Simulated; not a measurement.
# Nd4Bi4, PBE: a self-consistent calculation at fixed positions

Program: an electronic-structure code (development build), plane waves with its own PAW datasets. The cell is a slab in vacuum. It was generated, and needn't be a real material.

## Input

Lengths are in Å, energies in eV and positions fractional. Keys for the starting density, mixing and convergence are left out.

```yaml
crystal:
  lattice:
    - [4.509881, 0.0, 0.0]
    - [-0.009232, -6.405466, 0.0]
    - [0.0, 0.0, 24.07384793]
  atoms:
    - { symbol: Nd, position: [0.793561, 0.756424, 0.35308024], spin: 3.0 }
    - { symbol: Nd, position: [0.225951, 0.25966, 0.45615422], spin: -3.0 }
    - { symbol: Nd, position: [0.726403, 0.719004, 0.53742421], spin: 3.0 }
    - { symbol: Nd, position: [0.266697, 0.260959, 0.64691976], spin: -3.0 }
    - { symbol: Bi, position: [0.777118, 0.264178, 0.35468563] }
    - { symbol: Bi, position: [0.18381, 0.762423, 0.45504541] }
    - { symbol: Bi, position: [0.664858, 0.279381, 0.5521532] }
    - { symbol: Bi, position: [0.224608, 0.826398, 0.64056542] }
kpoints:
  mp_grid: { grid: [4, 3, 1], shift: [0.0, 0.5, 0.0] }
magnetization:
  spin_polarized: true
scf:
  occupations: { method: fermi_dirac, width: 0.0159 }
hamiltonian:
  pseudopotentials: { kind: paw }
  xc: pbe
efield:
  axis: 3
  dipole_correction: true
  amplitude: -0.113
basis:
  ecutwfc: 420
```

## Result

- Free energy: -78912.4669 eV per cell, -9864.0584 eV per atom (its zero depends on the PAW datasets)
- Energy extrapolated to zero smearing: -78912.4624 eV per cell
- Valence electrons: 116
- k-points at the start of the run: 7
- Spin: collinear
- Total spin moment of the cell: about 0.1 μB

Electrons near each atom are the smooth valence density's integral over a sphere (radii in Å: Nd 1.40, Bi 1.40). The spheres may overlap, only waves up to 11 Å⁻¹ are summed, and the values aren't ionic charges. The spin moments are the program's own, from other spheres that don't overlap.

| Atom | Electrons | Spin moment, μB |
|---|---|---|
| Nd 1 | 11.54 | 3.46 |
| Nd 2 | 11.52 | -3.28 |
| Nd 3 | 11.60 | 3.20 |
| Nd 4 | 11.63 | -3.35 |
| Bi 5 | 12.94 | -0.07 |
| Bi 6 | 13.14 | -0.03 |
| Bi 7 | 13.14 | 0.03 |
| Bi 8 | 12.96 | 0.04 |

Long-wave Fourier components of the smooth valence density, as its integral over the cell times exp(-iG·r), in electrons:

| h k l | d, Å | Re | Im |
|---|---|---|---|
| 0 0 1 | 24.074 | -90.1 | -0.14 |
| 0 0 2 | 12.037 | 33.0 | -0.35 |
| 0 0 3 | 8.025 | 13.1 | 1.14 |
| 0 1 0 | 6.405 | 0.27 | -1.42 |
| 0 1 1 | 6.190 | 1.79 | 3.54 |
| 0 1 -1 | 6.190 | 0.60 | -2.93 |
| 0 0 4 | 6.019 | -21.7 | -1.17 |
| 0 1 2 | 5.655 | -5.78 | -1.01 |
| 0 1 -2 | 5.655 | -2.73 | 5.11 |
| 0 1 3 | 5.006 | 8.85 | -4.52 |
| 0 1 -3 | 5.006 | 3.38 | -2.85 |
| 0 0 5 | 4.815 | 0.49 | -0.10 |
| 1 0 0 | 4.510 | 4.11 | -0.92 |
| 1 0 1 | 4.433 | 19.0 | -5.65 |

A later search on this cell and these settings reached a state 1.8 meV per atom lower, so the state above isn't the ground state. An open f shell has many self-consistent states, and a run often ends in a higher one.
